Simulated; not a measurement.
# Sr4Zn4As6, RPBE: a self-consistent calculation at fixed positions

Program: an electronic-structure code (development build), plane waves with its own PAW datasets. The cell is a slab in vacuum. It was generated, and needn't be a real material.

## Input

Lengths are in Å, energies in eV and positions fractional. Keys for the starting density, mixing and convergence are left out.

```yaml
crystal:
  lattice:
    - [8.364524, 0.0, 0.0]
    - [2.189706, -9.312371, 0.0]
    - [0.0, 0.0, 12.611779]
  atoms:
    - { symbol: Sr, position: [0.224339, 0.393729, 0.250698] }
    - { symbol: Sr, position: [0.929448, 0.682361, 0.083372] }
    - { symbol: Sr, position: [0.371227, 0.013198, 0.286687] }
    - { symbol: Sr, position: [0.763232, 0.065576, 0.038782] }
    - { symbol: Zn, position: [0.318238, 0.702227, 0.159421] }
    - { symbol: Zn, position: [0.821014, 0.336444, 0.145024] }
    - { symbol: Zn, position: [0.646632, 0.730308, 0.285569] }
    - { symbol: Zn, position: [0.481073, 0.360381, 0.027726] }
    - { symbol: As, position: [0.056747, 0.900777, 0.178326] }
    - { symbol: As, position: [0.060108, 0.150035, 0.139318] }
    - { symbol: As, position: [0.568983, 0.251442, 0.207788] }
    - { symbol: As, position: [0.558665, 0.812459, 0.122943] }
    - { symbol: As, position: [0.874855, 0.5232, 0.297293] }
    - { symbol: As, position: [0.259121, 0.5742, 0.023441] }
kpoints:
  mp_grid: { grid: [3, 2, 1], shift: [0.5, 0.0, 0.0] }
magnetization:
  spin_polarized: false
scf:
  occupations: { method: methfessel_paxton, width: 0.0595 }
  lower_state_search: "off"
hamiltonian:
  pseudopotentials: { kind: paw }
  xc: rpbe
basis:
  ecutwfc: 420
```

## Result

- Free energy: -56675.1869 eV per cell, -4048.2276 eV per atom (its zero depends on the PAW datasets)
- Energy extrapolated to zero smearing: -56675.1866 eV per cell
- Valence electrons: 178
- k-points at the start of the run: 4
- Spin: not polarised

Electrons near each atom are the smooth valence density's integral over a sphere (radii in Å: Sr 1.40, Zn 1.40, As 1.40). The spheres may overlap, only waves up to 11 Å⁻¹ are summed, and the values aren't ionic charges.

| Atom | Electrons |
|---|---|
| Sr 1 | 8.05 |
| Sr 2 | 8.13 |
| Sr 3 | 8.04 |
| Sr 4 | 8.08 |
| Zn 5 | 11.39 |
| Zn 6 | 11.21 |
| Zn 7 | 11.31 |
| Zn 8 | 11.12 |
| As 9 | 14.07 |
| As 10 | 14.09 |
| As 11 | 14.09 |
| As 12 | 14.15 |
| As 13 | 13.97 |
| As 14 | 14.17 |

Long-wave Fourier components of the smooth valence density, as its integral over the cell times exp(-iG·r), in electrons:

| h k l | d, Å | Re | Im |
|---|---|---|---|
| 0 0 1 | 12.612 | 77.9 | -123 |
| 0 1 0 | 9.312 | -13.6 | 6.22 |
| 1 0 0 | 8.143 | -4.31 | 1.95 |
| 0 1 1 | 7.491 | 1.23 | 3.11 |
| 0 1 -1 | 7.491 | -8.58 | -3.01 |
| 1 1 0 | 6.971 | 9.59 | -0.01 |
| 1 0 1 | 6.841 | 3.08 | -8.51 |
| 1 0 -1 | 6.841 | -9.36 | -6.69 |
| 0 0 2 | 6.306 | -31.7 | -67.8 |
| 1 1 1 | 6.101 | 11.8 | 22.2 |
| 1 1 -1 | 6.101 | 46.4 | 17.3 |
| 1 -1 0 | 5.534 | -5.54 | 3.03 |
| 0 1 2 | 5.221 | -7.59 | -12.7 |
| 0 1 -2 | 5.221 | -6.75 | 12.2 |

This state isn't known to be the ground state.
